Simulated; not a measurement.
# Se4SnCdCu2, a composed functional: a self-consistent calculation at fixed positions

Program: an electronic-structure code (development build), plane waves with its own PAW datasets. The cell is strained, with displaced atoms. It was generated, and needn't be a real material.

## Input

Lengths are in Å, energies in eV and positions fractional. Keys for the starting density, mixing and convergence are left out.

```yaml
crystal:
  lattice:
    - [0.271225, 5.781111, 0.082259]
    - [5.983444, 0.271225, -0.142101]
    - [3.266226, 2.945767, -5.627472]
  atoms:
    - { symbol: Se, position: [0.405376, 0.389321, 0.729703] }
    - { symbol: Se, position: [0.591727, 0.126535, 0.264629] }
    - { symbol: Se, position: [0.880457, 0.877415, 0.731119] }
    - { symbol: Se, position: [0.129581, 0.596894, 0.265032] }
    - { symbol: Sn, position: [0.502952, 0.498364, 0.993608] }
    - { symbol: Cd, position: [0.001537, 0.008483, 0.990675] }
    - { symbol: Cu, position: [0.753654, 0.247585, 0.497403] }
    - { symbol: Cu, position: [0.253745, 0.740244, 0.502591] }
kpoints:
  mp_grid: { grid: [2, 2, 2], shift: [0, 0, 0] }
magnetization:
  spin_polarized: false
scf:
  occupations: { method: gaussian, width: 0.1193 }
hamiltonian:
  pseudopotentials: { kind: paw }
  xc: { exchange: pbesol, correlation: pbesol, exx: { coeff: 0.108 } }
basis:
  ecutwfc: 420
```

## Result

The hybrid ran on the mesh above. Its free energy and density were then corrected to a 4×4×3 mesh, by adding the change that a PBEsol run showed between the two meshes.

- Free energy: -49063.5765 eV per cell, -6132.9471 eV per atom (its zero depends on the PAW datasets)
- Valence electrons: 136
- k-points at the start of the run: 8
- Spin: not polarised

Electrons near each atom are the smooth valence density's integral over a sphere (radii in Å: Se 1.40, Sn 1.40, Cd 1.40, Cu 1.40). The spheres may overlap, only waves up to 11 Å⁻¹ are summed, and the values aren't ionic charges.

| Atom | Electrons |
|---|---|
| Se 1 | 15.17 |
| Se 2 | 15.25 |
| Se 3 | 15.13 |
| Se 4 | 15.16 |
| Sn 5 | 12.45 |
| Cd 6 | 18.73 |
| Cu 7 | 18.61 |
| Cu 8 | 18.59 |

Long-wave Fourier components of the smooth valence density, as its integral over the cell times exp(-iG·r), in electrons:

| h k l | d, Å | Re | Im |
|---|---|---|---|
| 0 0 1 | 5.591 | -12.0 | 1.38 |
| 0 1 1 | 5.372 | 3.81 | 0.67 |
| 1 0 0 | 5.189 | 2.49 | -0.79 |
| 0 1 0 | 5.151 | 2.78 | -2.24 |
| 1 0 1 | 5.056 | 2.74 | 1.46 |
| 1 1 1 | 4.349 | -6.63 | 2.96 |
| 1 -1 0 | 3.961 | -6.43 | 0.72 |
| 1 1 2 | 3.454 | 56.1 | -45.3 |
| 1 1 0 | 3.412 | 53.9 | 45.7 |
| 1 -1 -1 | 3.320 | 51.4 | -48.0 |
| 0 1 2 | 3.234 | 8.00 | 1.08 |
| 1 0 -1 | 3.176 | 8.79 | -0.97 |
| 1 -1 1 | 3.151 | 52.4 | 43.8 |
| 0 1 -1 | 3.090 | 9.06 | -1.89 |

This state isn't known to be the ground state.
